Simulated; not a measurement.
# CsTa3O10Ca2, r2SCAN: a self-consistent calculation at fixed positions

Program: an electronic-structure code (development build), plane waves with its own PAW datasets. The cell is strained, with displaced atoms. It was generated, and needn't be a real material.

## Input

Lengths are in Å, energies in eV and positions fractional. Keys for the starting density, mixing and convergence are left out.

```yaml
crystal:
  lattice:
    - [3.98242818, -0.01254062, 0.1212571]
    - [-0.01254062, 3.87434002, 0.09408643]
    - [0.47844784, 0.37123972, 15.1916457]
  atoms:
    - { symbol: Cs, position: [0.50467744, 0.5071839, 0.50021082] }
    - { symbol: Ta, position: [0.00370866, 0.99609071, 0.00128291] }
    - { symbol: Ta, position: [0.99633199, 0.99896344, 0.27784654] }
    - { symbol: Ta, position: [0.00216516, 0.99843461, 0.71966578] }
    - { symbol: O, position: [0.99752648, 0.49695308, 0.25511507] }
    - { symbol: O, position: [0.49512755, 0.99893652, 0.25603278] }
    - { symbol: O, position: [0.99950856, 0.49935566, 0.74593583] }
    - { symbol: O, position: [0.49994248, 0.99978607, 0.74384171] }
    - { symbol: O, position: [0.99848728, 0.99158265, 0.12531091] }
    - { symbol: O, position: [4.849e-05, 0.99856432, 0.87587735] }
    - { symbol: O, position: [0.00315681, 0.99863348, 0.39227796] }
    - { symbol: O, position: [0.99702849, 0.00388166, 0.60999033] }
    - { symbol: Ca, position: [0.51154904, 0.50487941, 0.14669772] }
    - { symbol: Ca, position: [0.50340246, 0.50486855, 0.85467404] }
    - { symbol: O, position: [0.99723903, 0.49933904, 0.99881963] }
    - { symbol: O, position: [0.50010454, 0.00056607, 0.00095918] }
kpoints:
  mp_grid: { grid: [5, 5, 2], shift: [0.0, 0.5, 0.0] }
magnetization:
  spin_polarized: false
scf:
  occupations: { method: fermi_dirac }
  lower_state_search: "off"
hamiltonian:
  pseudopotentials: { kind: paw }
  xc: r2scan
basis:
  ecutwfc: 500
```

## Result

- Free energy: -44871.5163 eV per cell, -2804.4698 eV per atom (its zero depends on the PAW datasets)
- Energy extrapolated to zero smearing: -44871.5163 eV per cell
- Valence electrons: 128
- k-points at the start of the run: 26
- Spin: not polarised

Electrons near each atom are the smooth valence density's integral over a sphere (radii in Å: Cs 1.40, Ta 1.40, O 0.95, Ca 1.40). The spheres may overlap, only waves up to 11 Å⁻¹ are summed, and the values aren't ionic charges.

| Atom | Electrons |
|---|---|
| Cs 1 | 6.69 |
| Ta 2 | 12.30 |
| Ta 3 | 12.19 |
| Ta 4 | 12.41 |
| O 5 | 5.86 |
| O 6 | 5.81 |
| O 7 | 5.85 |
| O 8 | 5.81 |
| O 9 | 5.82 |
| O 10 | 5.79 |
| O 11 | 5.81 |
| O 12 | 5.91 |
| Ca 13 | 8.33 |
| Ca 14 | 8.32 |
| O 15 | 5.88 |
| O 16 | 5.83 |

Long-wave Fourier components of the smooth valence density, as its integral over the cell times exp(-iG·r), in electrons:

| h k l | d, Å | Re | Im |
|---|---|---|---|
| 0 0 1 | 15.156 | 21.5 | -0.12 |
| 0 0 2 | 7.578 | -16.2 | -0.40 |
| 0 0 3 | 5.052 | 10.3 | 0.16 |
| 1 0 0 | 3.977 | 27.7 | 0.73 |
| 1 0 1 | 3.906 | 1.38 | 0.22 |
| 0 1 0 | 3.871 | 27.3 | 1.07 |
| 0 1 1 | 3.795 | 0.86 | 0.39 |
| 0 0 4 | 3.789 | 23.6 | 0.63 |
| 1 0 -1 | 3.789 | 0.53 | 0.15 |
| 0 1 -1 | 3.707 | 0.41 | 0.57 |
| 1 0 2 | 3.615 | -4.81 | -0.33 |
| 0 1 2 | 3.518 | -4.97 | -0.41 |
| 1 0 -2 | 3.434 | -5.35 | 0.04 |
| 0 1 -2 | 3.381 | -4.82 | 0.73 |

This state isn't known to be the ground state.
